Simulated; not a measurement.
# Mn2In2, BLYP: a self-consistent calculation at fixed positions

Program: an electronic-structure code (development build), plane waves with its own PAW datasets. The cell is a known structure type with other elements put in, at an estimated volume. It was generated, and needn't be a real material.

## Input

Lengths are in Å, energies in eV and positions fractional. Keys for the starting density, mixing and convergence are left out.

```yaml
crystal:
  lattice:
    - [1.98239639, 3.43360781, 0.0]
    - [-1.98239639, 3.43360781, 0.0]
    - [0.0, 0.0, 6.48557156]
  atoms:
    - { symbol: Mn, position: [0.66667, 0.66666, 0.0] }
    - { symbol: Mn, position: [0.33334, 0.33333, 0.5] }
    - { symbol: In, position: [0.66667, 0.66666, 0.375] }
    - { symbol: In, position: [0.33334, 0.33333, 0.875] }
kpoints:
  mp_grid: { grid: [5, 5, 3], shift: [0.0, 0.0, 0.5] }
magnetization:
  spin_polarized: false
scf:
  occupations: { method: fermi_dirac, width: 0.0797 }
  lower_state_search: "off"
hamiltonian:
  pseudopotentials: { kind: paw }
  xc: blyp
basis:
  ecutwfc: 420
```

## Result

- Free energy: -19032.5450 eV per cell, -4758.1363 eV per atom (its zero depends on the PAW datasets)
- Energy extrapolated to zero smearing: -19032.3716 eV per cell
- Valence electrons: 56
- k-points at the start of the run: 10
- Spin: not polarised

Electrons near each atom are the smooth valence density's integral over a sphere (radii in Å: Mn 1.40, In 1.40). The spheres may overlap, only waves up to 11 Å⁻¹ are summed, and the values aren't ionic charges.

| Atom | Electrons |
|---|---|
| Mn 1 | 14.60 |
| Mn 2 | 14.60 |
| In 3 | 11.88 |
| In 4 | 11.88 |

Long-wave Fourier components of the smooth valence density, as its integral over the cell times exp(-iG·r), in electrons:

| h k l | d, Å | Re | Im |
|---|---|---|---|
| 0 1 0 | 3.434 | -19.7 | 0.00 |
| 1 0 0 | 3.434 | -19.7 | 0.00 |
| 1 1 0 | 3.434 | -19.7 | 0.00 |
| 0 0 2 | 3.243 | 21.8 | 16.2 |
| 0 1 1 | 3.035 | 9.35 | 8.84 |
| 0 1 -1 | 3.035 | -9.35 | 8.84 |
| 1 0 1 | 3.035 | 9.35 | 8.84 |
| 1 0 -1 | 3.035 | -9.35 | 8.84 |
| 1 1 1 | 3.035 | -9.35 | -8.84 |
| 1 1 -1 | 3.035 | 9.35 | -8.84 |
| 0 1 2 | 2.358 | -8.82 | -5.87 |
| 0 1 -2 | 2.358 | -8.82 | 5.87 |
| 1 0 2 | 2.358 | -8.82 | -5.87 |
| 1 0 -2 | 2.358 | -8.82 | 5.87 |

This state isn't known to be the ground state.
